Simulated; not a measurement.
# Li2Br4Rb2, PBE with spin-orbit coupling: a self-consistent calculation at fixed positions

Program: an electronic-structure code (development build), plane waves with its own PAW datasets. The cell is strained, with displaced atoms. It was generated, and needn't be a real material.

## Input

Lengths are in Å, energies in eV and positions fractional. Keys for the starting density, mixing and convergence are left out.

```yaml
crystal:
  lattice:
    - [0.001288, 4.352266, 0.000901]
    - [7.567936, -2.173901, 0.009752]
    - [-0.010329, -0.00158, -7.645571]
  atoms:
    - { symbol: Li, position: [0.097861, 0.196484, 0.251864] }
    - { symbol: Li, position: [0.89807, 0.794679, 0.743207] }
    - { symbol: Br, position: [0.992472, 0.996157, 0.994359] }
    - { symbol: Br, position: [0.9972, 0.995479, 0.502952] }
    - { symbol: Br, position: [0.310744, 0.610397, 0.75068] }
    - { symbol: Br, position: [0.697853, 0.393655, 0.252848] }
    - { symbol: Rb, position: [0.625757, 0.261102, 0.749618] }
    - { symbol: Rb, position: [0.379213, 0.746063, 0.24296] }
kpoints:
  mp_grid: { grid: [4, 3, 3], shift: [0.0, 0.5, 0.5] }
magnetization:
  noncollinear: true
  spin_orbit: true
scf:
  occupations: { method: fermi_dirac }
hamiltonian:
  pseudopotentials: { kind: paw_fr }
  xc: pbe
basis:
  ecutwfc: 420
```

## Result

- Free energy: -18092.5209 eV per cell, -2261.5651 eV per atom (its zero depends on the PAW datasets)
- Energy extrapolated to zero smearing: -18092.5209 eV per cell
- Valence electrons: 52
- k-points at the start of the run: 19
- Spin: spinor wavefunctions, with every site's spin moment under 0.01 μB

Electrons near each atom are the smooth valence density's integral over a sphere (radii in Å: Li 1.40, Br 1.40, Rb 1.40). The spheres may overlap, only waves up to 11 Å⁻¹ are summed, and the values aren't ionic charges.

| Atom | Electrons |
|---|---|
| Li 1 | 2.71 |
| Li 2 | 2.82 |
| Br 3 | 6.14 |
| Br 4 | 6.15 |
| Br 5 | 6.11 |
| Br 6 | 6.10 |
| Rb 7 | 7.45 |
| Rb 8 | 7.45 |

Long-wave Fourier components of the smooth valence density, as its integral over the cell times exp(-iG·r), in electrons:

| h k l | d, Å | Re | Im |
|---|---|---|---|
| 0 0 1 | 7.646 | 0.09 | 0.34 |
| 0 1 0 | 7.569 | 3.62 | 0.52 |
| 0 1 -1 | 5.386 | -2.01 | 0.34 |
| 0 1 1 | 5.372 | 2.05 | 0.25 |
| 1 0 0 | 4.184 | 1.10 | 0.56 |
| 1 -1 0 | 4.182 | 1.91 | 0.00 |
| 0 0 2 | 3.823 | -14.8 | -0.30 |
| 0 2 0 | 3.784 | -3.95 | 0.69 |
| 1 0 -1 | 3.672 | 1.93 | -0.26 |
| 1 -1 1 | 3.670 | 2.38 | 0.77 |
| 1 -1 -1 | 3.669 | -2.82 | 0.10 |
| 1 0 1 | 3.668 | -2.41 | -0.08 |
| 0 1 -2 | 3.416 | 11.4 | 0.12 |
| 0 1 2 | 3.409 | 12.7 | 0.07 |

This state isn't known to be the ground state.
